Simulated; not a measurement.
# CsCl3Au, PBE: a self-consistent calculation at fixed positions

Program: an electronic-structure code (development build), plane waves with its own PAW datasets. The cell matches entry 1510091 of the Crystallography Open Database, at 1.049 times its volume per atom.

## Input

Lengths are in Å, energies in eV and positions fractional. Keys for the starting density, mixing and convergence are left out.

```yaml
crystal:
  lattice:
    - [4.84672, 0.0, 0.0]
    - [0.0, 4.84672, 0.0]
    - [0.0, 0.0, 4.84672]
  atoms:
    - { symbol: Cs, position: [0.5, 0.5, 0.5] }
    - { symbol: Cl, position: [0.5, 0.0, 0.0] }
    - { symbol: Cl, position: [0.0, 0.5, 0.0] }
    - { symbol: Cl, position: [0.0, 0.0, 0.5] }
    - { symbol: Au, position: [0.0, 0.0, 0.0] }
kpoints:
  mp_grid: { grid: [4, 4, 4], shift: [0.0, 0.0, 0.0] }
magnetization:
  spin_polarized: false
scf:
  occupations: { method: fermi_dirac }
  lower_state_search: "off"
hamiltonian:
  pseudopotentials: { kind: paw }
  xc: pbe
basis:
  ecutwfc: 420
```

## Result

- Free energy: -22062.5351 eV per cell, -4412.5070 eV per atom (its zero depends on the PAW datasets)
- Energy extrapolated to zero smearing: -22062.5197 eV per cell
- Valence electrons: 49
- k-points at the start of the run: 10
- Spin: not polarised

Electrons near each atom are the smooth valence density's integral over a sphere (radii in Å: Cs 1.40, Cl 1.28, Au 1.40). The spheres may overlap, only waves up to 11 Å⁻¹ are summed, and the values aren't ionic charges.

| Atom | Electrons |
|---|---|
| Cs 1 | 6.72 |
| Cl 2 | 6.34 |
| Cl 3 | 6.34 |
| Cl 4 | 6.34 |
| Au 5 | 18.00 |

Long-wave Fourier components of the smooth valence density, as the integral over the cell of the density times exp(-iG·r), in electrons:

| h k l | d, Å | Re | Im |
|---|---|---|---|
| 0 0 1 | 4.847 | 15.1 | 0.00 |
| 0 1 0 | 4.847 | 15.1 | 0.00 |
| 1 0 0 | 4.847 | 15.1 | 0.00 |
| 0 1 1 | 3.427 | 12.5 | 0.00 |
| 0 1 -1 | 3.427 | 12.5 | 0.00 |
| 1 0 1 | 3.427 | 12.5 | 0.00 |
| 1 0 -1 | 3.427 | 12.5 | 0.00 |
| 1 1 0 | 3.427 | 12.5 | 0.00 |
| 1 -1 0 | 3.427 | 12.5 | 0.00 |
| 1 1 1 | 2.798 | -1.08 | 0.00 |
| 1 1 -1 | 2.798 | -1.08 | 0.00 |
| 1 -1 1 | 2.798 | -1.08 | 0.00 |
| 1 -1 -1 | 2.798 | -1.08 | 0.00 |
| 0 0 2 | 2.423 | 18.2 | 0.00 |

This state isn't known to be the ground state.
